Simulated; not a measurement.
# Rh2BaTe2, RPBE: a self-consistent calculation at fixed positions

Program: an electronic-structure code (development build), plane waves with its own PAW datasets. The cell is a known structure type with other elements put in, at an estimated volume. It was generated, and needn't be a real material.

## Input

Lengths are in Å, energies in eV and positions fractional. Keys for the starting density, mixing and convergence are left out.

```yaml
crystal:
  lattice:
    - [0.0, 4.29509512, 0.0]
    - [4.29509512, 0.0, 0.0]
    - [2.14754756, 2.14754756, -6.95827873]
  atoms:
    - { symbol: Rh, position: [0.75, 0.25, 0.5], spin: 1, spin_axis: [0.74523, -0.62394, -0.23521] }
    - { symbol: Rh, position: [0.25, 0.75, 0.5], spin: 1, spin_axis: [0.98631, 0.04143, -0.15964] }
    - { symbol: Ba, position: [0.0, 0.0, 0.0] }
    - { symbol: Te, position: [0.3456, 0.3456, 0.3088] }
    - { symbol: Te, position: [0.6544, 0.6544, 0.6912] }
kpoints:
  mp_grid: { grid: [5, 5, 3], shift: [0.5, 0.5, 0.0] }
magnetization:
  noncollinear: true
  spin_orbit: false
scf:
  occupations: { method: fermi_dirac, width: 0.0127 }
hamiltonian:
  pseudopotentials: { kind: paw }
  xc: rpbe
basis:
  ecutwfc: 420
```

## Result

- Free energy: -32760.1734 eV per cell, -6552.0347 eV per atom (its zero depends on the PAW datasets)
- Energy extrapolated to zero smearing: -32760.1722 eV per cell
- Valence electrons: 76
- k-points at the start of the run: 24
- Spin: spinor wavefunctions
- Total spin moment of the cell: about (0.4, -0.1, -0.1) μB

Electrons near each atom are the smooth valence density's integral over a sphere (radii in Å: Rh 1.40, Ba 1.40, Te 1.40). The spheres may overlap, only waves up to 11 Å⁻¹ are summed, and the values aren't ionic charges. The spin moments are the program's own, under a smooth weight round each atom that overlaps its neighbours', so an atom can show some of a neighbour's spin and they needn't add up to the total.

| Atom | Electrons | Spin moment (x, y, z), μB |
|---|---|---|
| Rh 1 | 16.54 | 0.15, -0.05, -0.03 |
| Rh 2 | 16.54 | 0.15, -0.05, -0.03 |
| Ba 3 | 7.35 | 0.01, 0.00, 0.00 |
| Te 4 | 14.40 | 0.02, -0.01, 0.00 |
| Te 5 | 14.40 | 0.02, -0.01, 0.00 |

Long-wave Fourier components of the smooth valence density, as its integral over the cell times exp(-iG·r), in electrons:

| h k l | d, Å | Re | Im |
|---|---|---|---|
| 0 0 1 | 6.958 | -33.5 | 0.00 |
| 0 1 0 | 4.104 | -7.96 | 0.00 |
| 0 1 1 | 4.104 | -7.97 | 0.00 |
| 1 0 0 | 4.104 | -7.96 | 0.00 |
| 1 0 1 | 4.104 | -7.97 | 0.00 |
| 0 0 2 | 3.479 | 12.6 | 0.00 |
| 0 1 2 | 3.152 | 22.6 | 0.00 |
| 0 1 -1 | 3.152 | 22.6 | 0.00 |
| 1 0 2 | 3.152 | 22.6 | 0.00 |
| 1 0 -1 | 3.152 | 22.6 | 0.00 |
| 1 1 1 | 3.037 | 0.68 | 0.00 |
| 1 -1 0 | 3.037 | 0.68 | 0.00 |
| 1 1 0 | 2.784 | 16.8 | 0.00 |
| 1 1 2 | 2.784 | 16.8 | 0.00 |

This state isn't known to be the ground state.
